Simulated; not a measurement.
# Pr4Sn2Zn10, BLYP: a self-consistent calculation at fixed positions

Program: an electronic-structure code (development build), plane waves with its own PAW datasets. The cell matches entry 4335664 of the Crystallography Open Database, at 1.013 times its volume per atom.

## Input

Lengths are in Å, energies in eV and positions fractional. Keys for the starting density, mixing and convergence are left out.

```yaml
crystal:
  lattice:
    - [2.24725381, 8.31698813, 0.0]
    - [2.24725381, -8.31698813, 0.0]
    - [0.0, 0.0, -9.11303697]
  atoms:
    - { symbol: Pr, position: [0.79501, 0.20499, 0.75] }
    - { symbol: Pr, position: [0.20499, 0.79501, 0.25] }
    - { symbol: Pr, position: [0.0, 0.0, 0.0] }
    - { symbol: Pr, position: [0.0, 0.0, 0.5] }
    - { symbol: Sn, position: [0.44456, 0.55544, 0.75] }
    - { symbol: Sn, position: [0.55544, 0.44456, 0.25] }
    - { symbol: Zn, position: [0.18568, 0.81432, 0.89143] }
    - { symbol: Zn, position: [0.81432, 0.18568, 0.39143] }
    - { symbol: Zn, position: [0.81432, 0.18568, 0.10857] }
    - { symbol: Zn, position: [0.18568, 0.81432, 0.60857] }
    - { symbol: Zn, position: [0.34375, 0.65625, 0.98334] }
    - { symbol: Zn, position: [0.65625, 0.34375, 0.48334] }
    - { symbol: Zn, position: [0.65625, 0.34375, 0.01666] }
    - { symbol: Zn, position: [0.34375, 0.65625, 0.51666] }
    - { symbol: Zn, position: [0.6043, 0.3957, 0.75] }
    - { symbol: Zn, position: [0.3957, 0.6043, 0.25] }
kpoints:
  mp_grid: { grid: [4, 4, 2], shift: [0.0, 0.0, 0.0] }
magnetization:
  spin_polarized: false
scf:
  occupations: { method: fermi_dirac, width: 0.033 }
  lower_state_search: "off"
hamiltonian:
  pseudopotentials: { kind: paw }
  xc: blyp
basis:
  ecutwfc: 420
```

## Result

- Free energy: -73185.6241 eV per cell, -4574.1015 eV per atom (its zero depends on the PAW datasets)
- Energy extrapolated to zero smearing: -73185.4799 eV per cell
- Valence electrons: 200
- k-points at the start of the run: 14
- Spin: not polarised

Electrons near each atom are the smooth valence density's integral over a sphere (radii in Å: Pr 1.40, Sn 1.40, Zn 1.40). The spheres may overlap, only waves up to 11 Å⁻¹ are summed, and the values aren't ionic charges.

| Atom | Electrons |
|---|---|
| Pr 1 | 10.46 |
| Pr 2 | 10.46 |
| Pr 3 | 10.36 |
| Pr 4 | 10.36 |
| Sn 5 | 12.48 |
| Sn 6 | 12.48 |
| Zn 7 | 11.38 |
| Zn 8 | 11.38 |
| Zn 9 | 11.38 |
| Zn 10 | 11.38 |
| Zn 11 | 11.41 |
| Zn 12 | 11.41 |
| Zn 13 | 11.41 |
| Zn 14 | 11.41 |
| Zn 15 | 11.27 |
| Zn 16 | 11.27 |

Long-wave Fourier components of the smooth valence density, as its integral over the cell times exp(-iG·r), in electrons:

| h k l | d, Å | Re | Im |
|---|---|---|---|
| 1 -1 0 | 8.317 | -19.7 | 0.00 |
| 1 -1 1 | 6.143 | 10.0 | 0.00 |
| 1 -1 -1 | 6.143 | -10.0 | 0.00 |
| 0 0 2 | 4.556 | 6.00 | 0.00 |
| 0 1 0 | 4.339 | -20.8 | 0.00 |
| 1 0 0 | 4.339 | -20.8 | 0.00 |
| 2 -2 0 | 4.159 | -20.0 | 0.00 |
| 1 -1 2 | 3.996 | -11.8 | 0.00 |
| 1 -1 -2 | 3.996 | -11.8 | 0.00 |
| 0 1 1 | 3.917 | -6.11 | 0.00 |
| 0 1 -1 | 3.917 | 6.11 | 0.00 |
| 1 0 1 | 3.917 | 6.11 | 0.00 |
| 1 0 -1 | 3.917 | -6.11 | 0.00 |
| 2 -2 1 | 3.783 | -17.7 | 0.00 |

This state isn't known to be the ground state.
